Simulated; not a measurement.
# Sn2Y2Ag2, PBE: a self-consistent calculation at fixed positions

Program: an electronic-structure code (development build), plane waves with its own PAW datasets. The cell is a known structure type with other elements put in, then strained and with its atoms displaced. It was generated, and needn't be a real material.

## Input

Lengths are in Å, energies in eV and positions fractional. Keys for the starting density, mixing and convergence are left out.

```yaml
crystal:
  lattice:
    - [2.357136, 4.126573, 0.018755]
    - [-2.356849, 4.126408, 0.025708]
    - [-0.011058, 0.040828, 7.534388]
  atoms:
    - { symbol: Sn, position: [0.648384, 0.647689, 0.469473] }
    - { symbol: Sn, position: [0.336532, 0.300089, 0.987196] }
    - { symbol: "Y", position: [0.987064, 0.034358, 0.245252] }
    - { symbol: "Y", position: [0.003543, 0.011455, 0.776597] }
    - { symbol: Ag, position: [0.583778, 0.736236, 0.093788] }
    - { symbol: Ag, position: [0.307417, 0.401861, 0.579524] }
kpoints:
  mp_grid: { grid: [5, 5, 3], shift: [0.5, 0.5, 0.0] }
magnetization:
  spin_polarized: false
scf:
  occupations: { method: fermi_dirac }
  lower_state_search: "off"
hamiltonian:
  pseudopotentials: { kind: paw }
  xc: pbe
basis:
  ecutwfc: 420
```

## Result

- Free energy: -34929.3029 eV per cell, -5821.5505 eV per atom (its zero depends on the PAW datasets)
- Energy extrapolated to zero smearing: -34929.2821 eV per cell
- Valence electrons: 88
- k-points at the start of the run: 38
- Spin: not polarised

Electrons near each atom are the smooth valence density's integral over a sphere (radii in Å: Sn 1.40, Y 1.40, Ag 1.40). The spheres may overlap, only waves up to 11 Å⁻¹ are summed, and the values aren't ionic charges.

| Atom | Electrons |
|---|---|
| Sn 1 | 12.39 |
| Sn 2 | 12.47 |
| Y 3 | 8.89 |
| Y 4 | 8.81 |
| Ag 5 | 18.31 |
| Ag 6 | 18.16 |

Long-wave Fourier components of the smooth valence density, as the integral over the cell of the density times exp(-iG·r), in electrons:

| h k l | d, Å | Re | Im |
|---|---|---|---|
| 0 0 1 | 7.534 | 1.20 | -2.88 |
| 1 1 0 | 4.126 | -5.91 | -2.73 |
| 1 0 0 | 4.093 | -15.8 | -6.70 |
| 0 1 0 | 4.093 | -9.07 | 2.73 |
| 0 0 2 | 3.767 | 19.3 | -18.7 |
| 1 1 1 | 3.636 | -20.5 | -5.28 |
| 0 1 1 | 3.609 | 26.1 | -1.57 |
| 1 1 -1 | 3.603 | 12.2 | -8.39 |
| 1 0 1 | 3.601 | 9.17 | 7.06 |
| 1 0 -1 | 3.593 | -16.9 | -2.95 |
| 0 1 -1 | 3.585 | -0.03 | 6.44 |
| 1 1 2 | 2.797 | -18.0 | 8.95 |
| 0 1 2 | 2.783 | -17.1 | 8.85 |
| 1 0 2 | 2.776 | -28.4 | 7.16 |

This state isn't known to be the ground state.
